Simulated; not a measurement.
# Bi3Sm2TlSe2, PBE: a self-consistent calculation at fixed positions

Program: an electronic-structure code (development build), plane waves with its own PAW datasets. The cell is a crystal's, with a point defect. It was generated, and needn't be a real material.

## Input

Lengths are in Å, energies in eV and positions fractional. Keys for the starting density, mixing and convergence are left out.

```yaml
crystal:
  lattice:
    - [4.712194, 0.002277, 0.00822]
    - [0.002277, 4.677929, 0.024331]
    - [0.017421, 0.051566, 9.998082]
  atoms:
    - { symbol: Bi, position: [0.261379, 0.281365, 0.81032] }
    - { symbol: Bi, position: [0.682468, 0.75793, 0.195836] }
    - { symbol: Sm, position: [0.759633, 0.735219, 0.78837] }
    - { symbol: Sm, position: [0.271146, 0.21322, 0.252931] }
    - { symbol: Bi, position: [0.726513, 0.265526, 0.549689] }
    - { symbol: Tl, position: [0.242593, 0.688064, 0.508893] }
    - { symbol: Se, position: [0.767076, 0.224653, 0.989528] }
    - { symbol: Se, position: [0.230934, 0.736833, 0.00667] }
kpoints:
  mp_grid: { grid: [4, 4, 2], shift: [0.5, 0.0, 0.0] }
magnetization:
  spin_polarized: false
scf:
  occupations: { method: fermi_dirac }
  lower_state_search: "off"
hamiltonian:
  pseudopotentials: { kind: paw }
  xc: pbe
basis:
  ecutwfc: 420
```

## Result

- Free energy: -76054.9178 eV per cell, -9506.8647 eV per atom (its zero depends on the PAW datasets)
- Energy extrapolated to zero smearing: -76054.0975 eV per cell
- Valence electrons: 122
- k-points at the start of the run: 16
- Spin: not polarised

Electrons near each atom are the smooth valence density's integral over a sphere (radii in Å: Bi 1.40, Sm 1.40, Tl 1.40, Se 1.40). The spheres may overlap, only waves up to 11 Å⁻¹ are summed, and the values aren't ionic charges.

| Atom | Electrons |
|---|---|
| Bi 1 | 12.85 |
| Bi 2 | 12.88 |
| Sm 3 | 13.74 |
| Sm 4 | 13.68 |
| Bi 5 | 12.86 |
| Tl 6 | 11.29 |
| Se 7 | 15.00 |
| Se 8 | 15.00 |

Long-wave Fourier components of the smooth valence density, as its integral over the cell times exp(-iG·r), in electrons:

| h k l | d, Å | Re | Im |
|---|---|---|---|
| 0 0 1 | 9.998 | 18.3 | 4.73 |
| 0 0 2 | 4.999 | 6.07 | -0.43 |
| 1 0 0 | 4.712 | -4.49 | 0.58 |
| 0 1 0 | 4.678 | -3.78 | -1.44 |
| 1 0 1 | 4.268 | -4.95 | 6.66 |
| 1 0 -1 | 4.257 | 9.87 | -3.76 |
| 0 1 1 | 4.254 | 6.38 | -2.18 |
| 0 1 -1 | 4.220 | 2.75 | 10.5 |
| 1 0 2 | 3.435 | 15.1 | 3.42 |
| 0 1 2 | 3.433 | 2.30 | -0.21 |
| 1 0 -2 | 3.423 | -2.78 | -2.30 |
| 0 1 -2 | 3.398 | -8.77 | 1.04 |
| 0 0 3 | 3.333 | -11.1 | 12.5 |
| 1 1 0 | 3.321 | 3.25 | 4.48 |

This state isn't known to be the ground state.
